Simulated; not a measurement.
# RhHg2Tl6Tb2, a composed functional: a self-consistent calculation at fixed positions

Program: an electronic-structure code (development build), plane waves with its own PAW datasets. The cell is a stack of two films. It was generated, and needn't be a real material.

## Input

Lengths are in Å, energies in eV and positions fractional. Keys for the starting density, mixing and convergence are left out.

```yaml
crystal:
  lattice:
    - [4.609279, 0.008931, -0.075486]
    - [0.008931, 4.683568, -0.01432]
    - [-0.214009, -0.040599, 13.490356]
  atoms:
    - { symbol: Rh, position: [0.938579, 0.171757, 0.05088] }
    - { symbol: Hg, position: [0.903455, 0.769079, 0.163577] }
    - { symbol: Hg, position: [0.460963, 0.27616, 0.179497] }
    - { symbol: Tl, position: [0.788227, 0.088593, 0.528189] }
    - { symbol: Tl, position: [0.712215, 0.128026, 0.905302] }
    - { symbol: Tl, position: [0.240197, 0.108599, 0.353743] }
    - { symbol: Tl, position: [0.240094, 0.107999, 0.705712] }
    - { symbol: Tl, position: [0.754548, 0.61453, 0.352325] }
    - { symbol: Tl, position: [0.73308, 0.603185, 0.699769] }
    - { symbol: Tb, position: [0.269609, 0.604953, 0.517181] }
    - { symbol: Tb, position: [0.234558, 0.640019, 0.905184] }
kpoints:
  mp_grid: { grid: [4, 4, 2], shift: [0.5, 0.0, 0.0] }
magnetization:
  spin_polarized: false
scf:
  occupations: { method: fermi_dirac, width: 0.0544 }
  lower_state_search: "off"
hamiltonian:
  pseudopotentials: { kind: paw }
  xc:
    exchange: { pbe: { weight: 1.0, kappa: 0.554, mu: 0.2307 } }
    correlation: pbe
basis:
  ecutwfc: 420
```

## Result

- Free energy: -122616.1978 eV per cell, -11146.9271 eV per atom (its zero depends on the PAW datasets)
- Energy extrapolated to zero smearing: -122615.7954 eV per cell
- Valence electrons: 173
- k-points at the start of the run: 16
- Spin: not polarised

Electrons near each atom are the smooth valence density's integral over a sphere (radii in Å: Rh 1.40, Hg 1.40, Tl 1.40, Tb 1.40). The spheres may overlap, only waves up to 11 Å⁻¹ are summed, and the values aren't ionic charges.

| Atom | Electrons |
|---|---|
| Rh 1 | 16.51 |
| Hg 2 | 18.68 |
| Hg 3 | 18.58 |
| Tl 4 | 11.38 |
| Tl 5 | 11.67 |
| Tl 6 | 11.37 |
| Tl 7 | 11.30 |
| Tl 8 | 11.38 |
| Tl 9 | 11.31 |
| Tb 10 | 16.90 |
| Tb 11 | 16.77 |

Long-wave Fourier components of the smooth valence density, as its integral over the cell times exp(-iG·r), in electrons:

| h k l | d, Å | Re | Im |
|---|---|---|---|
| 0 0 1 | 13.485 | 6.69 | -14.0 |
| 0 0 2 | 6.742 | 5.21 | -11.6 |
| 0 1 0 | 4.684 | -0.37 | -3.64 |
| 1 0 0 | 4.607 | 10.6 | -0.28 |
| 0 0 3 | 4.495 | -18.4 | 5.91 |
| 0 1 -1 | 4.432 | 14.0 | -7.76 |
| 0 1 1 | 4.416 | 1.03 | -13.5 |
| 1 0 -1 | 4.404 | 1.70 | 11.2 |
| 1 0 1 | 4.318 | 19.6 | 6.01 |
| 1 0 -2 | 3.862 | 0.11 | 1.90 |
| 0 1 -2 | 3.857 | 9.64 | 4.32 |
| 0 1 2 | 3.836 | -7.92 | -6.26 |
| 1 0 2 | 3.748 | 25.6 | -11.3 |
| 0 0 4 | 3.371 | -11.8 | 23.2 |

This state isn't known to be the ground state.
